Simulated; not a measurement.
# SnMnCo2, r2SCAN: a self-consistent calculation at fixed positions

Program: an electronic-structure code (development build), plane waves with its own PAW datasets. The cell matches entry 1525316 of the Crystallography Open Database, at 0.960 times its volume per atom.

## Input

Lengths are in Å, energies in eV and positions fractional. Keys for the starting density, mixing and convergence are left out.

```yaml
crystal:
  lattice:
    - [0.0, 2.9648003, 2.9648003]
    - [2.9648003, 0.0, 2.9648003]
    - [2.9648003, 2.9648003, 0.0]
  atoms:
    - { symbol: Sn, position: [0.5, 0.5, 0.5] }
    - { symbol: Mn, position: [0.0, 0.0, 0.0] }
    - { symbol: Co, position: [0.25, 0.25, 0.25] }
    - { symbol: Co, position: [0.75, 0.75, 0.75] }
kpoints:
  mp_grid: { grid: [5, 5, 5], shift: [0.0, 0.0, 0.0] }
magnetization:
  spin_polarized: false
scf:
  occupations: { method: fermi_dirac, width: 0.0279 }
  lower_state_search: "off"
hamiltonian:
  pseudopotentials: { kind: paw }
  xc: r2scan
basis:
  ecutwfc: 500
```

## Result

- Free energy: -20203.0785 eV per cell, -5050.7696 eV per atom (its zero depends on the PAW datasets)
- Energy extrapolated to zero smearing: -20203.0598 eV per cell
- Valence electrons: 63
- k-points at the start of the run: 10
- Spin: not polarised

Electrons near each atom are the smooth valence density's integral over a sphere (radii in Å: Sn 1.40, Mn 1.40, Co 1.39). The spheres may overlap, only waves up to 11 Å⁻¹ are summed, and the values aren't ionic charges.

| Atom | Electrons |
|---|---|
| Sn 1 | 12.79 |
| Mn 2 | 14.78 |
| Co 3 | 16.95 |
| Co 4 | 16.95 |

Long-wave Fourier components of the smooth valence density, as its integral over the cell times exp(-iG·r), in electrons:

| h k l | d, Å | Re | Im |
|---|---|---|---|
| 0 0 1 | 3.424 | 2.17 | 0.00 |
| 0 1 0 | 3.424 | 2.17 | 0.00 |
| 1 0 0 | 3.424 | 2.17 | 0.00 |
| 1 1 1 | 3.424 | 2.17 | 0.00 |
| 0 1 1 | 2.965 | -6.75 | 0.00 |
| 1 0 1 | 2.965 | -6.75 | 0.00 |
| 1 1 0 | 2.965 | -6.75 | 0.00 |
| 0 1 -1 | 2.096 | 33.3 | 0.00 |
| 1 0 -1 | 2.096 | 33.3 | 0.00 |
| 1 1 2 | 2.096 | 33.3 | 0.00 |
| 1 2 1 | 2.096 | 33.3 | 0.00 |
| 1 -1 0 | 2.096 | 33.3 | 0.00 |
| 2 1 1 | 2.096 | 33.3 | 0.00 |
| 0 1 2 | 1.788 | 2.12 | 0.00 |

This state isn't known to be the ground state.
